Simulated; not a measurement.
# Pd3Sc, a composed functional: a self-consistent calculation at fixed positions

Program: an electronic-structure code (development build), plane waves with its own PAW datasets. The cell is a known structure type with other elements put in, at an estimated volume. It was generated, and needn't be a real material.

## Input

Lengths are in Å, energies in eV and positions fractional. Keys for the starting density, mixing and convergence are left out.

```yaml
crystal:
  lattice:
    - [4.028056, 0.0, 0.0]
    - [0.0, 4.028056, 0.0]
    - [0.0, 0.0, 4.028056]
  atoms:
    - { symbol: Pd, position: [0.0, 0.5, 0.5] }
    - { symbol: Pd, position: [0.5, 0.0, 0.5] }
    - { symbol: Pd, position: [0.5, 0.5, 0.0] }
    - { symbol: Sc, position: [0.0, 0.0, 0.0] }
kpoints:
  mp_grid: { grid: [5, 5, 5], shift: [0.0, 0.0, 0.0] }
magnetization:
  spin_polarized: false
scf:
  occupations: { method: fermi_dirac, width: 0.0648 }
  lower_state_search: "off"
hamiltonian:
  pseudopotentials: { kind: paw }
  xc: { exchange: { rpbe: 0.35, b88: 0.65 }, correlation: lyp }
basis:
  ecutwfc: 420
```

## Result

- Free energy: -23097.2723 eV per cell, -5774.3181 eV per atom (its zero depends on the PAW datasets)
- Energy extrapolated to zero smearing: -23097.2509 eV per cell
- Valence electrons: 65
- k-points at the start of the run: 10
- Spin: not polarised

Electrons near each atom are the smooth valence density's integral over a sphere (radii in Å: Pd 1.40, Sc 1.40). The spheres may overlap, only waves up to 11 Å⁻¹ are summed, and the values aren't ionic charges.

| Atom | Electrons |
|---|---|
| Pd 1 | 17.37 |
| Pd 2 | 17.37 |
| Pd 3 | 17.37 |
| Sc 4 | 9.63 |

Long-wave Fourier components of the smooth valence density, as its integral over the cell times exp(-iG·r), in electrons:

| h k l | d, Å | Re | Im |
|---|---|---|---|
| 0 0 1 | 4.028 | -6.27 | 0.00 |
| 0 1 0 | 4.028 | -6.27 | 0.00 |
| 1 0 0 | 4.028 | -6.27 | 0.00 |
| 0 1 1 | 2.848 | -5.16 | 0.00 |
| 0 1 -1 | 2.848 | -5.16 | 0.00 |
| 1 0 1 | 2.848 | -5.16 | 0.00 |
| 1 0 -1 | 2.848 | -5.16 | 0.00 |
| 1 1 0 | 2.848 | -5.16 | 0.00 |
| 1 -1 0 | 2.848 | -5.16 | 0.00 |
| 1 1 1 | 2.326 | 32.1 | 0.00 |
| 1 1 -1 | 2.326 | 32.1 | 0.00 |
| 1 -1 1 | 2.326 | 32.1 | 0.00 |
| 1 -1 -1 | 2.326 | 32.1 | 0.00 |
| 0 0 2 | 2.014 | 26.5 | 0.00 |

This state isn't known to be the ground state.
